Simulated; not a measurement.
# Eu7Ge4, r2SCAN: a self-consistent calculation at fixed positions

Program: an electronic-structure code (development build), plane waves with its own PAW datasets. The cell is a crystal's, with a point defect. It was generated, and needn't be a real material.

## Input

Lengths are in Å, energies in eV and positions fractional. Keys for the starting density, mixing and convergence are left out.

```yaml
crystal:
  lattice:
    - [7.827252, -0.005442, 0.011393]
    - [-0.003511, 4.995923, -0.013241]
    - [0.013633, -0.024557, 9.250109]
  atoms:
    - { symbol: Eu, position: [0.485851, 0.770304, 0.19035] }
    - { symbol: Eu, position: [0.516287, 0.240231, 0.80942] }
    - { symbol: Eu, position: [0.975929, 0.761336, 0.295456] }
    - { symbol: Ge, position: [0.233865, 0.215443, 0.412461] }
    - { symbol: Ge, position: [0.236234, 0.745766, 0.909053] }
    - { symbol: Ge, position: [0.753665, 0.247863, 0.095888] }
    - { symbol: Ge, position: [0.772925, 0.757345, 0.600364] }
    - { symbol: Eu, position: [0.136212, 0.244078, 0.092088] }
    - { symbol: Eu, position: [0.324452, 0.732924, 0.565717] }
    - { symbol: Eu, position: [0.638408, 0.212692, 0.42333] }
    - { symbol: Eu, position: [0.833347, 0.760944, 0.912508] }
kpoints:
  mp_grid: { grid: [3, 4, 2], shift: [0.5, 0.5, 0.0] }
magnetization:
  spin_polarized: false
scf:
  occupations: { method: gaussian, width: 0.1883 }
  lower_state_search: standard
hamiltonian:
  pseudopotentials: { kind: paw }
  xc: r2scan
basis:
  ecutwfc: 500
```

## Result

- Free energy: -78625.9650 eV per cell, -7147.8150 eV per atom (its zero depends on the PAW datasets)
- Energy extrapolated to zero smearing: -78625.6392 eV per cell
- Valence electrons: 175
- k-points at the start of the run: 12
- Spin: not polarised

Electrons near each atom are the smooth valence density's integral over a sphere (radii in Å: Eu 1.40, Ge 1.40). The spheres may overlap, only waves up to 11 Å⁻¹ are summed, and the values aren't ionic charges.

| Atom | Electrons |
|---|---|
| Eu 1 | 14.68 |
| Eu 2 | 14.66 |
| Eu 3 | 14.72 |
| Ge 4 | 12.92 |
| Ge 5 | 12.87 |
| Ge 6 | 12.98 |
| Ge 7 | 12.82 |
| Eu 8 | 14.77 |
| Eu 9 | 14.72 |
| Eu 10 | 14.73 |
| Eu 11 | 14.73 |

Long-wave Fourier components of the smooth valence density, as its integral over the cell times exp(-iG·r), in electrons:

| h k l | d, Å | Re | Im |
|---|---|---|---|
| 0 0 1 | 9.250 | 5.33 | -15.9 |
| 1 0 0 | 7.827 | -9.66 | 2.20 |
| 1 0 1 | 5.984 | 9.54 | -8.93 |
| 1 0 -1 | 5.966 | 14.9 | 15.6 |
| 0 1 0 | 4.996 | 9.62 | 13.7 |
| 0 0 2 | 4.625 | 15.6 | 6.58 |
| 0 1 -1 | 4.405 | 12.2 | 1.20 |
| 0 1 1 | 4.386 | -16.9 | -8.00 |
| 1 -1 0 | 4.214 | -2.70 | -11.2 |
| 1 1 0 | 4.208 | -0.64 | 15.8 |
| 1 0 2 | 3.987 | 13.1 | -2.71 |
| 1 0 -2 | 3.977 | 0.16 | -7.01 |
| 2 0 0 | 3.914 | -26.1 | -0.94 |
| 1 -1 1 | 3.844 | 7.79 | 5.97 |

This state isn't known to be the ground state.
